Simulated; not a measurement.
# Fe2Ti2O6, r2SCAN: a self-consistent calculation at fixed positions

Program: an electronic-structure code (development build), plane waves with its own PAW datasets. The cell is strained, with displaced atoms. It was generated, and needn't be a real material.

## Input

Lengths are in Å, energies in eV and positions fractional. Keys for the starting density, mixing and convergence are left out.

```yaml
crystal:
  lattice:
    - [2.548598, 4.47964, -0.024592]
    - [-2.660303, 4.544133, -0.005992]
    - [-2.64023, 1.519912, 4.797205]
  atoms:
    - { symbol: Fe, position: [0.326346, 0.287804, 0.063447] }
    - { symbol: Fe, position: [0.661594, 0.680732, 0.932658] }
    - { symbol: Ti, position: [0.149775, 0.725092, 0.427257] }
    - { symbol: Ti, position: [0.861586, 0.271883, 0.597598] }
    - { symbol: O, position: [0.56586, 0.227432, 0.734615] }
    - { symbol: O, position: [0.234106, 0.807348, 0.775988] }
    - { symbol: O, position: [0.937004, 0.53129, 0.713227] }
    - { symbol: O, position: [0.45719, 0.791926, 0.274021] }
    - { symbol: O, position: [0.765928, 0.165237, 0.28079] }
    - { symbol: O, position: [0.028874, 0.529465, 0.260267] }
kpoints:
  mp_grid: { grid: [4, 5, 4], shift: [0.0, 0.0, 0.5] }
magnetization:
  spin_polarized: false
scf:
  occupations: { method: gaussian, width: 0.0993 }
  lower_state_search: "off"
hamiltonian:
  pseudopotentials: { kind: paw }
  xc: r2scan
basis:
  ecutwfc: 500
```

## Result

- Free energy: -17396.6823 eV per cell, -1739.6682 eV per atom (its zero depends on the PAW datasets)
- Energy extrapolated to zero smearing: -17396.6823 eV per cell
- Valence electrons: 92
- k-points at the start of the run: 40
- Spin: not polarised

Electrons near each atom are the smooth valence density's integral over a sphere (radii in Å: Fe 1.40, Ti 1.40, O 0.95). The spheres may overlap, only waves up to 11 Å⁻¹ are summed, and the values aren't ionic charges.

| Atom | Electrons |
|---|---|
| Fe 1 | 15.40 |
| Fe 2 | 15.42 |
| Ti 3 | 11.50 |
| Ti 4 | 11.72 |
| O 5 | 5.74 |
| O 6 | 5.71 |
| O 7 | 5.74 |
| O 8 | 5.71 |
| O 9 | 5.68 |
| O 10 | 5.67 |

Long-wave Fourier components of the smooth valence density, as its integral over the cell times exp(-iG·r), in electrons:

| h k l | d, Å | Re | Im |
|---|---|---|---|
| 0 0 1 | 4.793 | 5.90 | 1.44 |
| 0 1 1 | 4.350 | -4.82 | -2.93 |
| 1 1 0 | 4.312 | -3.78 | -1.19 |
| 1 0 0 | 4.250 | -0.92 | 0.92 |
| 0 1 0 | 3.845 | -14.4 | 1.36 |
| 1 1 1 | 3.809 | -13.7 | 0.60 |
| 1 0 -1 | 3.808 | -8.76 | -2.15 |
| 0 1 2 | 2.827 | -31.4 | 0.52 |
| 1 1 -1 | 2.821 | -28.5 | -4.67 |
| 1 0 1 | 2.786 | -26.9 | -1.50 |
| 1 2 1 | 2.633 | 22.4 | 5.02 |
| 1 -1 -1 | 2.604 | 21.3 | -1.79 |
| 2 1 0 | 2.577 | 20.1 | 3.24 |
| 0 1 -1 | 2.429 | -2.96 | 1.50 |

This state isn't known to be the ground state.
